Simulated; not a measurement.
# As2LaNi2, PBE: a self-consistent calculation at fixed positions

Program: an electronic-structure code (development build), plane waves with its own PAW datasets. The cell is a known structure type with other elements put in, at an estimated volume. It was generated, and needn't be a real material.

## Input

Lengths are in Å, energies in eV and positions fractional. Keys for the starting density, mixing and convergence are left out.

```yaml
crystal:
  lattice:
    - [0.0, 4.160135, 0.0]
    - [4.160135, 0.0, 0.0]
    - [2.080068, 2.080068, -5.000053]
  atoms:
    - { symbol: As, position: [0.376, 0.376, 0.248] }
    - { symbol: As, position: [0.624, 0.624, 0.752] }
    - { symbol: La, position: [0.0, 0.0, 0.0] }
    - { symbol: Ni, position: [0.75, 0.25, 0.5] }
    - { symbol: Ni, position: [0.25, 0.75, 0.5] }
kpoints:
  mp_grid: { grid: [5, 5, 4], shift: [0.0, 0.0, 0.0] }
magnetization:
  spin_polarized: false
scf:
  occupations: { method: fermi_dirac, width: 0.0242 }
  lower_state_search: "off"
hamiltonian:
  pseudopotentials: { kind: paw }
  xc: pbe
basis:
  ecutwfc: 420
```

## Result

- Free energy: -27645.8177 eV per cell, -5529.1635 eV per atom (its zero depends on the PAW datasets)
- Energy extrapolated to zero smearing: -27645.8150 eV per cell
- Valence electrons: 77
- k-points at the start of the run: 33
- Spin: not polarised

Electrons near each atom are the smooth valence density's integral over a sphere (radii in Å: As 1.40, La 1.40, Ni 1.38). The spheres may overlap, only waves up to 11 Å⁻¹ are summed, and the values aren't ionic charges.

| Atom | Electrons |
|---|---|
| As 1 | 14.43 |
| As 2 | 14.43 |
| La 3 | 8.29 |
| Ni 4 | 17.82 |
| Ni 5 | 17.82 |

Long-wave Fourier components of the smooth valence density, as its integral over the cell times exp(-iG·r), in electrons:

| h k l | d, Å | Re | Im |
|---|---|---|---|
| 0 0 1 | 5.000 | -24.6 | 0.00 |
| 0 1 0 | 3.841 | -10.7 | 0.00 |
| 0 1 1 | 3.841 | -10.7 | 0.00 |
| 1 0 0 | 3.841 | -10.7 | 0.00 |
| 1 0 1 | 3.841 | -10.7 | 0.00 |
| 1 1 1 | 2.942 | -3.41 | 0.00 |
| 1 -1 0 | 2.942 | -3.41 | 0.00 |
| 0 1 2 | 2.601 | 15.6 | 0.00 |
| 0 1 -1 | 2.601 | 15.6 | 0.00 |
| 1 0 2 | 2.601 | 15.6 | 0.00 |
| 1 0 -1 | 2.601 | 15.6 | 0.00 |
| 1 -1 1 | 2.535 | 28.0 | 0.00 |
| 1 -1 -1 | 2.535 | 28.0 | 0.00 |
| 1 1 0 | 2.535 | 27.9 | 0.00 |

This state isn't known to be the ground state.
